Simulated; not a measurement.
# Pd3LuB, PBE: a self-consistent calculation at fixed positions

Program: an electronic-structure code (development build), plane waves with its own PAW datasets. The cell is strained, with displaced atoms. It was generated, and needn't be a real material.

## Input

Lengths are in Å, energies in eV and positions fractional. Keys for the starting density, mixing and convergence are left out.

```yaml
crystal:
  lattice:
    - [4.138078, -0.018241, -0.011147]
    - [-0.018241, 4.113786, -0.013726]
    - [-0.011147, -0.013726, 4.098707]
  atoms:
    - { symbol: Pd, position: [0.937485, 0.507707, 0.533654] }
    - { symbol: Pd, position: [0.489007, 0.988733, 0.557815] }
    - { symbol: Pd, position: [0.474189, 0.517271, 0.947728] }
    - { symbol: Lu, position: [0.023728, 0.995875, 0.003722] }
    - { symbol: B, position: [0.523731, 0.562242, 0.501575] }
kpoints:
  mp_grid: { grid: [4, 5, 5], shift: [0.0, 0.0, 0.0] }
magnetization:
  spin_polarized: false
scf:
  occupations: { method: fermi_dirac }
  lower_state_search: "off"
hamiltonian:
  pseudopotentials: { kind: paw }
  xc: pbe
basis:
  ecutwfc: 420
```

## Result

- Free energy: -35806.6498 eV per cell, -7161.3300 eV per atom (its zero depends on the PAW datasets)
- Energy extrapolated to zero smearing: -35806.6036 eV per cell
- Valence electrons: 82
- k-points at the start of the run: 51
- Spin: not polarised

Electrons near each atom are the smooth valence density's integral over a sphere (radii in Å: Pd 1.40, Lu 1.40, B 1.15). The spheres may overlap, only waves up to 11 Å⁻¹ are summed, and the values aren't ionic charges.

| Atom | Electrons |
|---|---|
| Pd 1 | 17.93 |
| Pd 2 | 17.95 |
| Pd 3 | 17.93 |
| Lu 4 | 23.02 |
| B 5 | 4.46 |

Long-wave Fourier components of the smooth valence density, as its integral over the cell times exp(-iG·r), in electrons:

| h k l | d, Å | Re | Im |
|---|---|---|---|
| 1 0 0 | 4.138 | 2.81 | -0.50 |
| 0 1 0 | 4.114 | 4.09 | 4.53 |
| 0 0 1 | 4.099 | 4.37 | 12.1 |
| 1 -1 0 | 2.930 | 7.20 | -4.45 |
| 1 0 -1 | 2.920 | 7.80 | -2.18 |
| 0 1 -1 | 2.913 | 8.68 | 2.16 |
| 1 1 0 | 2.905 | 7.23 | -7.66 |
| 1 0 1 | 2.904 | 7.58 | -13.9 |
| 0 1 1 | 2.894 | 7.04 | -2.62 |
| 1 -1 1 | 2.385 | 38.9 | 1.01 |
| 1 -1 -1 | 2.383 | 39.0 | 5.94 |
| 1 1 -1 | 2.379 | 38.7 | 5.91 |
| 1 1 1 | 2.360 | 40.3 | 1.10 |
| 2 0 0 | 2.069 | 33.4 | 5.03 |

This state isn't known to be the ground state.
